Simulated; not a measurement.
# F3RbCa, a composed functional: a self-consistent calculation at fixed positions

Program: an electronic-structure code (development build), plane waves with its own PAW datasets. The cell is a known structure type with other elements put in, then strained and with its atoms displaced. It was generated, and needn't be a real material.

## Input

Lengths are in Å, energies in eV and positions fractional. Keys for the starting density, mixing and convergence are left out.

```yaml
crystal:
  lattice:
    - [4.476237, -0.199913, -0.075671]
    - [-0.199913, 4.568223, 0.022546]
    - [-0.075671, 0.022546, 4.350347]
  atoms:
    - { symbol: F, position: [0.950802, 0.5026, 0.536522] }
    - { symbol: F, position: [0.517046, 0.995506, 0.548419] }
    - { symbol: F, position: [0.526699, 0.511444, 0.011243] }
    - { symbol: Rb, position: [0.962424, 0.008997, 0.017365] }
    - { symbol: Ca, position: [0.531909, 0.562001, 0.510169] }
kpoints:
  mp_grid: { grid: [2, 2, 3], shift: [0, 0, 0] }
magnetization:
  spin_polarized: false
scf:
  occupations: { method: gaussian, width: 0.0364 }
hamiltonian:
  pseudopotentials: { kind: paw }
  xc:
    exchange: pbe
    correlation: pbe
    exx: { coeff: 0.41, omega: 0.198 }
basis:
  ecutwfc: 420
```

## Result

The hybrid ran on the mesh above. Its free energy and density were then corrected to a 4×4×4 mesh, by adding the change that a PBE run showed between the two meshes.

- Free energy: -7522.0366 eV per cell, -1504.4073 eV per atom (its zero depends on the PAW datasets)
- Valence electrons: 40
- k-points at the start of the run: 8
- Spin: not polarised

Electrons near each atom are the smooth valence density's integral over a sphere (radii in Å: F 0.96, Rb 1.40, Ca 1.40). The spheres may overlap, only waves up to 11 Å⁻¹ are summed, and the values aren't ionic charges.

| Atom | Electrons |
|---|---|
| F 1 | 6.82 |
| F 2 | 6.80 |
| F 3 | 6.79 |
| Rb 4 | 7.46 |
| Ca 5 | 9.03 |

Long-wave Fourier components of the smooth valence density, as the integral over the cell of the density times exp(-iG·r), in electrons:

| h k l | d, Å | Re | Im |
|---|---|---|---|
| 0 1 0 | 4.555 | -7.18 | 3.20 |
| 1 0 0 | 4.461 | -7.92 | 6.64 |
| 0 0 1 | 4.348 | -7.24 | 2.77 |
| 1 -1 0 | 3.337 | 4.97 | 0.86 |
| 1 0 -1 | 3.168 | 5.03 | -0.56 |
| 0 1 1 | 3.158 | 4.03 | -2.34 |
| 0 1 -1 | 3.133 | 4.41 | -2.31 |
| 1 0 1 | 3.063 | 3.87 | -2.35 |
| 1 1 0 | 3.055 | 3.45 | -5.00 |
| 1 -1 -1 | 2.688 | 13.2 | 3.62 |
| 1 -1 1 | 2.609 | 13.2 | -2.59 |
| 1 1 -1 | 2.521 | 13.0 | 6.14 |
| 1 1 1 | 2.479 | 13.5 | 0.06 |
| 0 2 0 | 2.277 | 19.5 | -3.88 |

This state isn't known to be the ground state.
